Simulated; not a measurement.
# Ru3TmBSi, RPBE: a self-consistent calculation at fixed positions

Program: an electronic-structure code (development build), plane waves with its own PAW datasets. The cell is a crystal's, with a point defect. It was generated, and needn't be a real material.

## Input

Lengths are in Å, energies in eV and positions fractional. Keys for the starting density, mixing and convergence are left out.

```yaml
crystal:
  lattice:
    - [2.864603, 4.842346, 0.008241]
    - [-2.948838, 4.890979, -0.05511]
    - [0.034941, -0.014925, 3.246597]
  atoms:
    - { symbol: Ru, position: [0.50179, 0.501458, 0.501827] }
    - { symbol: Ru, position: [0.492108, 0.996801, 0.502541] }
    - { symbol: Ru, position: [0.00414, 0.49805, 0.513256] }
    - { symbol: Tm, position: [0.010318, 0.999492, 0.000782] }
    - { symbol: B, position: [0.331856, 0.332023, 0.984493] }
    - { symbol: Si, position: [0.656367, 0.669055, 0.994357] }
kpoints:
  mp_grid: { grid: [4, 4, 6], shift: [0.0, 0.0, 0.0] }
magnetization:
  spin_polarized: false
scf:
  occupations: { method: tetrahedron }
  lower_state_search: "off"
hamiltonian:
  pseudopotentials: { kind: paw }
  xc: rpbe
basis:
  ecutwfc: 420
```

## Result

- Free energy: -31378.7631 eV per cell, -5229.7939 eV per atom (its zero depends on the PAW datasets)
- Valence electrons: 78
- k-points at the start of the run: 52
- Spin: not polarised

Electrons near each atom are the smooth valence density's integral over a sphere (radii in Å: Ru 1.40, Tm 1.40, B 1.15, Si 1.40). The spheres may overlap, only waves up to 11 Å⁻¹ are summed, and the values aren't ionic charges.

| Atom | Electrons |
|---|---|
| Ru 1 | 15.44 |
| Ru 2 | 15.37 |
| Ru 3 | 15.32 |
| Tm 4 | 20.83 |
| B 5 | 2.74 |
| Si 6 | 4.59 |

Long-wave Fourier components of the smooth valence density, as its integral over the cell times exp(-iG·r), in electrons:

| h k l | d, Å | Re | Im |
|---|---|---|---|
| 0 1 0 | 5.027 | 4.01 | 0.61 |
| 1 0 0 | 4.953 | 3.82 | -1.93 |
| 1 1 0 | 4.866 | 4.07 | -2.56 |
| 0 0 1 | 3.246 | -11.7 | 1.30 |
| 1 -1 0 | 2.906 | 8.14 | -0.89 |
| 1 2 0 | 2.853 | 8.08 | -1.38 |
| 2 1 0 | 2.812 | 7.81 | -0.03 |
| 0 1 -1 | 2.756 | 22.8 | 0.47 |
| 1 0 1 | 2.732 | 22.8 | -0.38 |
| 1 1 -1 | 2.712 | 22.6 | 0.97 |
| 0 1 1 | 2.698 | 22.6 | -1.26 |
| 1 0 -1 | 2.698 | 22.4 | -1.08 |
| 1 1 1 | 2.689 | 22.3 | -0.87 |
| 0 2 0 | 2.514 | 37.2 | 0.77 |

This state isn't known to be the ground state.
